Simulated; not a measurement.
# ScCo3B2, a composed functional: a self-consistent calculation at fixed positions

Program: an electronic-structure code (development build), plane waves with its own PAW datasets. The cell is strained, with displaced atoms. It was generated, and needn't be a real material.

## Input

Lengths are in Å, energies in eV and positions fractional. Keys for the starting density, mixing and convergence are left out.

```yaml
crystal:
  lattice:
    - [4.830994, -0.015311, -0.004355]
    - [-2.428757, 4.198893, -0.001181]
    - [-0.002652, -0.002361, 2.939597]
  atoms:
    - { symbol: Sc, position: [0.999636, 0.008297, 0.026945] }
    - { symbol: Co, position: [0.45246, 0.959302, 0.478843] }
    - { symbol: Co, position: [0.503935, 0.514678, 0.49166] }
    - { symbol: Co, position: [0.993217, 0.55989, 0.536776] }
    - { symbol: B, position: [0.343626, 0.661506, 0.07616] }
    - { symbol: B, position: [0.685228, 0.334575, 0.948412] }
kpoints:
  mp_grid: { grid: [3, 3, 4], shift: [0, 0, 0] }
magnetization:
  spin_polarized: false
scf:
  occupations: { method: fermi_dirac }
hamiltonian:
  pseudopotentials: { kind: paw }
  xc:
    exchange: pbe
    correlation: pbe
    exx: { coeff: 0.414, omega: 0.312 }
basis:
  ecutwfc: 420
```

## Result

The hybrid ran on the mesh above. Its free energy and density were then corrected to a 4×4×6 mesh, by adding the change that a PBE run showed between the two meshes.

- Free energy: -17815.3569 eV per cell, -2969.2262 eV per atom (its zero depends on the PAW datasets)
- Valence electrons: 68
- k-points at the start of the run: 19
- Spin: not polarised

Electrons near each atom are the smooth valence density's integral over a sphere (radii in Å: Sc 1.40, Co 1.39, B 1.15). The spheres may overlap, only waves up to 11 Å⁻¹ are summed, and the values aren't ionic charges.

| Atom | Electrons |
|---|---|
| Sc 1 | 9.65 |
| Co 2 | 17.95 |
| Co 3 | 17.80 |
| Co 4 | 17.97 |
| B 5 | 3.69 |
| B 6 | 3.16 |

Long-wave Fourier components of the smooth valence density, as its integral over the cell times exp(-iG·r), in electrons:

| h k l | d, Å | Re | Im |
|---|---|---|---|
| 1 -1 0 | 4.197 | -7.35 | -4.92 |
| 0 1 0 | 4.191 | -8.02 | 9.94 |
| 1 0 0 | 4.174 | -7.79 | -3.10 |
| 0 0 1 | 2.940 | -28.8 | -0.75 |
| 1 -2 0 | 2.425 | -7.33 | 8.82 |
| 2 -1 0 | 2.416 | -3.87 | -1.88 |
| 1 1 0 | 2.412 | -2.26 | -3.96 |
| 1 -1 -1 | 2.409 | 12.2 | 6.71 |
| 0 1 -1 | 2.409 | 14.4 | -4.09 |
| 1 -1 1 | 2.407 | 15.7 | 2.20 |
| 1 0 -1 | 2.406 | 16.2 | -1.25 |
| 0 1 1 | 2.405 | 14.7 | -12.1 |
| 1 0 1 | 2.401 | 13.7 | 6.49 |
| 2 -2 0 | 2.099 | 30.0 | 10.1 |

This state isn't known to be the ground state.
